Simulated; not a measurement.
# S8Sb2Cu6, PBEsol: a self-consistent calculation at fixed positions

Program: an electronic-structure code (development build), plane waves with its own PAW datasets. The cell is strained, with displaced atoms. It was generated, and needn't be a real material.

## Input

Lengths are in Å, energies in eV and positions fractional. Keys for the starting density, mixing and convergence are left out.

```yaml
crystal:
  lattice:
    - [-0.004115, 5.189067, 5.205591]
    - [5.244, -0.01862, 5.220096]
    - [5.221974, 5.181547, 0.003406]
  atoms:
    - { symbol: S, position: [0.129864, 0.131613, 0.109726] }
    - { symbol: S, position: [0.376526, 0.879974, 0.877923] }
    - { symbol: S, position: [0.099699, 0.137479, 0.632065] }
    - { symbol: S, position: [0.86426, 0.383937, 0.857749] }
    - { symbol: S, position: [0.617318, 0.118398, 0.130829] }
    - { symbol: S, position: [0.879387, 0.886031, 0.876553] }
    - { symbol: S, position: [0.125466, 0.612026, 0.102774] }
    - { symbol: S, position: [0.8835, 0.881074, 0.35791] }
    - { symbol: Sb, position: [0.2584, 0.245095, 0.236327] }
    - { symbol: Sb, position: [0.771043, 0.740618, 0.750984] }
    - { symbol: Cu, position: [0.514677, 0.952296, 0.045019] }
    - { symbol: Cu, position: [0.51098, 0.008889, 0.497205] }
    - { symbol: Cu, position: [0.998811, 0.483819, 0.501765] }
    - { symbol: Cu, position: [0.980195, 0.484059, 0.012982] }
    - { symbol: Cu, position: [0.529372, 0.46318, 0.013636] }
    - { symbol: Cu, position: [0.993111, 0.00098, 0.508562] }
kpoints:
  mp_grid: { grid: [3, 3, 3], shift: [0.0, 0.5, 0.5] }
magnetization:
  spin_polarized: false
scf:
  occupations: { method: fermi_dirac }
  lower_state_search: "off"
hamiltonian:
  pseudopotentials: { kind: paw }
  xc: pbesol
basis:
  ecutwfc: 420
```

## Result

- Free energy: -59412.4178 eV per cell, -3713.2761 eV per atom (its zero depends on the PAW datasets)
- Energy extrapolated to zero smearing: -59412.3469 eV per cell
- Valence electrons: 192
- k-points at the start of the run: 14
- Spin: not polarised

Electrons near each atom are the smooth valence density's integral over a sphere (radii in Å: S 1.32, Sb 1.40, Cu 1.40). The spheres may overlap, only waves up to 11 Å⁻¹ are summed, and the values aren't ionic charges.

| Atom | Electrons |
|---|---|
| S 1 | 5.79 |
| S 2 | 5.57 |
| S 3 | 5.77 |
| S 4 | 6.08 |
| S 5 | 6.04 |
| S 6 | 5.76 |
| S 7 | 5.72 |
| S 8 | 5.61 |
| Sb 9 | 14.12 |
| Sb 10 | 13.96 |
| Cu 11 | 19.18 |
| Cu 12 | 18.99 |
| Cu 13 | 19.23 |
| Cu 14 | 19.29 |
| Cu 15 | 19.29 |
| Cu 16 | 19.13 |

Long-wave Fourier components of the smooth valence density, as its integral over the cell times exp(-iG·r), in electrons:

| h k l | d, Å | Re | Im |
|---|---|---|---|
| 0 1 0 | 6.041 | 13.0 | -4.31 |
| 1 0 0 | 6.019 | 15.2 | 9.30 |
| 1 1 1 | 6.013 | 11.5 | -0.23 |
| 0 0 1 | 6.007 | 15.0 | -6.17 |
| 0 1 1 | 5.235 | -57.6 | -1.45 |
| 1 1 0 | 5.211 | -57.7 | -4.55 |
| 1 0 1 | 5.195 | -56.9 | 12.1 |
| 1 2 1 | 3.700 | -10.5 | -8.08 |
| 1 -1 0 | 3.697 | -11.4 | -0.35 |
| 1 0 -1 | 3.687 | -11.1 | -5.66 |
| 0 1 -1 | 3.683 | -12.6 | 4.09 |
| 1 1 2 | 3.678 | -10.5 | 3.53 |
| 2 1 1 | 3.675 | -10.5 | 0.95 |
| 0 2 1 | 3.161 | -8.20 | 10.8 |

This state isn't known to be the ground state.
